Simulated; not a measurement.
# SnSi, PBE: a self-consistent calculation at fixed positions

Program: an electronic-structure code (development build), plane waves with its own PAW datasets. The cell is a known structure type with other elements put in, at an estimated volume. It was generated, and needn't be a real material.

## Input

Lengths are in Å, energies in eV and positions fractional. Keys for the starting density, mixing and convergence are left out.

```yaml
crystal:
  lattice:
    - [0.0, 2.809551, 2.809551]
    - [2.809551, 0.0, 2.809551]
    - [2.809551, 2.809551, 0.0]
  atoms:
    - { symbol: Sn, position: [0.5, 0.5, 0.5] }
    - { symbol: Si, position: [0.0, 0.0, 0.0] }
kpoints:
  mp_grid: { grid: [6, 6, 6], shift: [0.0, 0.0, 0.0] }
magnetization:
  spin_polarized: false
scf:
  occupations: { method: fermi_dirac }
  lower_state_search: "off"
hamiltonian:
  pseudopotentials: { kind: paw }
  xc: pbe
basis:
  ecutwfc: 420
```

## Result

- Free energy: -6659.3072 eV per cell, -3329.6536 eV per atom (its zero depends on the PAW datasets)
- Energy extrapolated to zero smearing: -6659.2826 eV per cell
- Valence electrons: 18
- k-points at the start of the run: 16
- Spin: not polarised

Electrons near each atom are the smooth valence density's integral over a sphere (radii in Å: Sn 1.40, Si 1.40). The spheres may overlap, only waves up to 11 Å⁻¹ are summed, and the values aren't ionic charges.

| Atom | Electrons |
|---|---|
| Sn 1 | 12.26 |
| Si 2 | 3.16 |

Long-wave Fourier components of the smooth valence density, as its integral over the cell times exp(-iG·r), in electrons:

| h k l | d, Å | Re | Im |
|---|---|---|---|
| 0 0 1 | 3.244 | -7.37 | 0.00 |
| 0 1 0 | 3.244 | -7.37 | 0.00 |
| 1 0 0 | 3.244 | -7.37 | 0.00 |
| 1 1 1 | 3.244 | -7.37 | 0.00 |
| 0 1 1 | 2.810 | 8.48 | 0.00 |
| 1 0 1 | 2.810 | 8.48 | 0.00 |
| 1 1 0 | 2.810 | 8.48 | 0.00 |
| 0 1 -1 | 1.987 | 5.16 | 0.00 |
| 1 0 -1 | 1.987 | 5.16 | 0.00 |
| 1 1 2 | 1.987 | 5.16 | 0.00 |
| 1 2 1 | 1.987 | 5.16 | 0.00 |
| 1 -1 0 | 1.987 | 5.16 | 0.00 |
| 2 1 1 | 1.987 | 5.16 | 0.00 |
| 1 1 -1 | 1.694 | -4.23 | 0.00 |

This state isn't known to be the ground state.
